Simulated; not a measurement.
# Co2ScSn, PBE: a self-consistent calculation at fixed positions

Program: an electronic-structure code (development build), plane waves with its own PAW datasets. The cell matches entry 1524743 of the Crystallography Open Database, at 1.037 times its volume per atom.

## Input

Lengths are in Å, energies in eV and positions fractional. Keys for the starting density, mixing and convergence are left out.

```yaml
crystal:
  lattice:
    - [0.0, 3.131755, 3.131755]
    - [3.131755, 0.0, 3.131755]
    - [3.131755, 3.131755, 0.0]
  atoms:
    - { symbol: Co, position: [0.25, 0.25, 0.25] }
    - { symbol: Co, position: [0.75, 0.75, 0.75] }
    - { symbol: Sc, position: [0.5, 0.5, 0.5] }
    - { symbol: Sn, position: [0.0, 0.0, 0.0] }
kpoints:
  mp_grid: { grid: [5, 5, 5], shift: [0.0, 0.0, 0.0] }
magnetization:
  spin_polarized: false
scf:
  occupations: { method: cold, width: 0.0186 }
  lower_state_search: "off"
hamiltonian:
  pseudopotentials: { kind: paw }
  xc: pbe
basis:
  ecutwfc: 420
```

## Result

- Free energy: -18413.7149 eV per cell, -4603.4287 eV per atom (its zero depends on the PAW datasets)
- Energy extrapolated to zero smearing: -18413.7147 eV per cell
- Valence electrons: 59
- k-points at the start of the run: 10
- Spin: not polarised

Electrons near each atom are the smooth valence density's integral over a sphere (radii in Å: Co 1.39, Sc 1.40, Sn 1.40). The spheres may overlap, only waves up to 11 Å⁻¹ are summed, and the values aren't ionic charges.

| Atom | Electrons |
|---|---|
| Co 1 | 16.78 |
| Co 2 | 16.78 |
| Sc 3 | 9.78 |
| Sn 4 | 12.47 |

Long-wave Fourier components of the smooth valence density, as its integral over the cell times exp(-iG·r), in electrons:

| h k l | d, Å | Re | Im |
|---|---|---|---|
| 0 0 1 | 3.616 | 2.09 | 0.00 |
| 0 1 0 | 3.616 | 2.09 | 0.00 |
| 1 0 0 | 3.616 | 2.09 | 0.00 |
| 1 1 1 | 3.616 | 2.09 | 0.00 |
| 0 1 1 | 3.132 | -10.8 | 0.00 |
| 1 0 1 | 3.132 | -10.8 | 0.00 |
| 1 1 0 | 3.132 | -10.8 | 0.00 |
| 0 1 -1 | 2.215 | 31.3 | 0.00 |
| 1 0 -1 | 2.215 | 31.3 | 0.00 |
| 1 1 2 | 2.215 | 31.3 | 0.00 |
| 1 2 1 | 2.215 | 31.3 | 0.00 |
| 1 -1 0 | 2.215 | 31.3 | 0.00 |
| 2 1 1 | 2.215 | 31.3 | 0.00 |
| 0 1 2 | 1.889 | 1.07 | 0.00 |

This state isn't known to be the ground state.
